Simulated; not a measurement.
# Ca4Ga4Pt4, r2SCAN: a self-consistent calculation at fixed positions

Program: an electronic-structure code (development build), plane waves with its own PAW datasets. The cell is strained, with displaced atoms. It was generated, and needn't be a real material.

## Input

Lengths are in Å, energies in eV and positions fractional. Keys for the starting density, mixing and convergence are left out.

```yaml
crystal:
  lattice:
    - [6.997511, -0.022517, 0.026942]
    - [-0.013882, 4.316469, 0.010227]
    - [0.028483, 0.017537, 7.35136]
  atoms:
    - { symbol: Ca, position: [0.985606, 0.222743, 0.71198] }
    - { symbol: Ca, position: [0.44374, 0.733595, 0.166736] }
    - { symbol: Ca, position: [0.553263, 0.252755, 0.787178] }
    - { symbol: Ca, position: [0.050897, 0.702341, 0.299517] }
    - { symbol: Ga, position: [0.206405, 0.250283, 0.078606] }
    - { symbol: Ga, position: [0.331468, 0.749201, 0.570716] }
    - { symbol: Ga, position: [0.660744, 0.208918, 0.435604] }
    - { symbol: Ga, position: [0.831859, 0.693516, 0.902747] }
    - { symbol: Pt, position: [0.308958, 0.166413, 0.40309] }
    - { symbol: Pt, position: [0.188784, 0.761117, 0.892889] }
    - { symbol: Pt, position: [0.760652, 0.218374, 0.143869] }
    - { symbol: Pt, position: [0.649187, 0.708819, 0.621415] }
kpoints:
  mp_grid: { grid: [3, 4, 3], shift: [0.0, 0.0, 0.0] }
magnetization:
  spin_polarized: false
scf:
  occupations: { method: fermi_dirac }
  lower_state_search: "off"
hamiltonian:
  pseudopotentials: { kind: paw }
  xc: r2scan
basis:
  ecutwfc: 500
```

## Result

- Free energy: -72601.5577 eV per cell, -6050.1298 eV per atom (its zero depends on the PAW datasets)
- Energy extrapolated to zero smearing: -72601.4553 eV per cell
- Valence electrons: 164
- k-points at the start of the run: 19
- Spin: not polarised

Electrons near each atom are the smooth valence density's integral over a sphere (radii in Å: Ca 1.40, Ga 1.40, Pt 1.40). The spheres may overlap, only waves up to 11 Å⁻¹ are summed, and the values aren't ionic charges.

| Atom | Electrons |
|---|---|
| Ca 1 | 8.61 |
| Ca 2 | 8.71 |
| Ca 3 | 8.93 |
| Ca 4 | 8.60 |
| Ga 5 | 12.34 |
| Ga 6 | 12.92 |
| Ga 7 | 12.64 |
| Ga 8 | 12.33 |
| Pt 9 | 17.40 |
| Pt 10 | 17.25 |
| Pt 11 | 17.10 |
| Pt 12 | 17.45 |

Long-wave Fourier components of the smooth valence density, as the integral over the cell of the density times exp(-iG·r), in electrons:

| h k l | d, Å | Re | Im |
|---|---|---|---|
| 0 0 1 | 7.351 | -2.12 | 2.03 |
| 1 0 0 | 6.997 | -11.0 | -4.43 |
| 1 0 1 | 5.088 | 17.5 | 0.61 |
| 1 0 -1 | 5.049 | 30.6 | -1.51 |
| 0 1 0 | 4.316 | 4.41 | 1.07 |
| 0 1 1 | 3.730 | -33.0 | -4.64 |
| 0 1 -1 | 3.714 | 21.1 | 9.56 |
| 1 -1 0 | 3.684 | -13.1 | -9.33 |
| 0 0 2 | 3.676 | 6.62 | -2.16 |
| 1 1 0 | 3.663 | 7.27 | -4.50 |
| 2 0 0 | 3.499 | -36.0 | -10.2 |
| 1 -1 -1 | 3.294 | -0.47 | -9.61 |
| 1 -1 1 | 3.294 | -0.78 | 6.89 |
| 1 1 1 | 3.289 | 11.1 | 7.35 |

This state isn't known to be the ground state.
